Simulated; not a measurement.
# NpNa5O6, PBE: a self-consistent calculation at fixed positions

Program: an electronic-structure code (development build), plane waves with its own PAW datasets. The cell matches entry 4343241 of the Crystallography Open Database, at 1.024 times its volume per atom.

## Input

Lengths are in Å, energies in eV and positions fractional. Keys for the starting density, mixing and convergence are left out.

```yaml
crystal:
  lattice:
    - [2.938155, 5.038458, 0.0]
    - [2.938155, -5.038458, 0.0]
    - [2.054406, 0.0, -5.428462]
  atoms:
    - { symbol: Np, position: [0.0, 0.0, 0.0] }
    - { symbol: Na, position: [0.66445, 0.33555, 0.0] }
    - { symbol: Na, position: [0.33555, 0.66445, 0.0] }
    - { symbol: Na, position: [0.5, 0.5, 0.5] }
    - { symbol: Na, position: [0.83044, 0.16956, 0.5] }
    - { symbol: Na, position: [0.16956, 0.83044, 0.5] }
    - { symbol: O, position: [0.62552, 0.91712, 0.21598] }
    - { symbol: O, position: [0.08288, 0.37448, 0.78402] }
    - { symbol: O, position: [0.37448, 0.08288, 0.78402] }
    - { symbol: O, position: [0.91712, 0.62552, 0.21598] }
    - { symbol: O, position: [0.76669, 0.76669, 0.79764] }
    - { symbol: O, position: [0.23331, 0.23331, 0.20236] }
kpoints:
  mp_grid: { grid: [4, 4, 4], shift: [0.0, 0.0, 0.0] }
magnetization:
  spin_polarized: false
scf:
  occupations: { method: fermi_dirac }
  lower_state_search: "off"
hamiltonian:
  pseudopotentials: { kind: paw }
  xc: pbe
basis:
  ecutwfc: 420
```

## Result

- Free energy: -25411.3598 eV per cell, -2117.6133 eV per atom (its zero depends on the PAW datasets)
- Energy extrapolated to zero smearing: -25411.3565 eV per cell
- Valence electrons: 96
- k-points at the start of the run: 24
- Spin: not polarised

Electrons near each atom are the smooth valence density's integral over a sphere (radii in Å: Np 1.40, Na 1.40, O 0.95). The spheres may overlap, only waves up to 11 Å⁻¹ are summed, and the values aren't ionic charges.

| Atom | Electrons |
|---|---|
| Np 1 | 12.70 |
| Na 2 | 8.53 |
| Na 3 | 8.53 |
| Na 4 | 8.42 |
| Na 5 | 8.33 |
| Na 6 | 8.33 |
| O 7 | 5.64 |
| O 8 | 5.64 |
| O 9 | 5.64 |
| O 10 | 5.64 |
| O 11 | 5.63 |
| O 12 | 5.63 |

Long-wave Fourier components of the smooth valence density, as the integral over the cell of the density times exp(-iG·r), in electrons:

| h k l | d, Å | Re | Im |
|---|---|---|---|
| 0 0 1 | 5.428 | 11.4 | 0.00 |
| 1 -1 0 | 5.038 | 8.11 | 0.00 |
| 0 1 0 | 4.825 | 5.07 | 0.00 |
| 1 0 0 | 4.825 | 5.07 | 0.00 |
| 0 1 1 | 4.337 | 5.18 | 0.00 |
| 1 0 1 | 4.337 | 5.18 | 0.00 |
| 1 -1 1 | 3.693 | 3.63 | 0.00 |
| 1 -1 -1 | 3.693 | 3.63 | 0.00 |
| 0 1 -1 | 3.153 | -1.56 | 0.00 |
| 1 0 -1 | 3.153 | -1.56 | 0.00 |
| 1 1 1 | 2.900 | -3.92 | 0.00 |
| 1 -2 0 | 2.866 | -1.88 | 0.00 |
| 2 -1 0 | 2.866 | -1.88 | 0.00 |
| 0 1 2 | 2.760 | -3.81 | 0.00 |

This state isn't known to be the ground state.
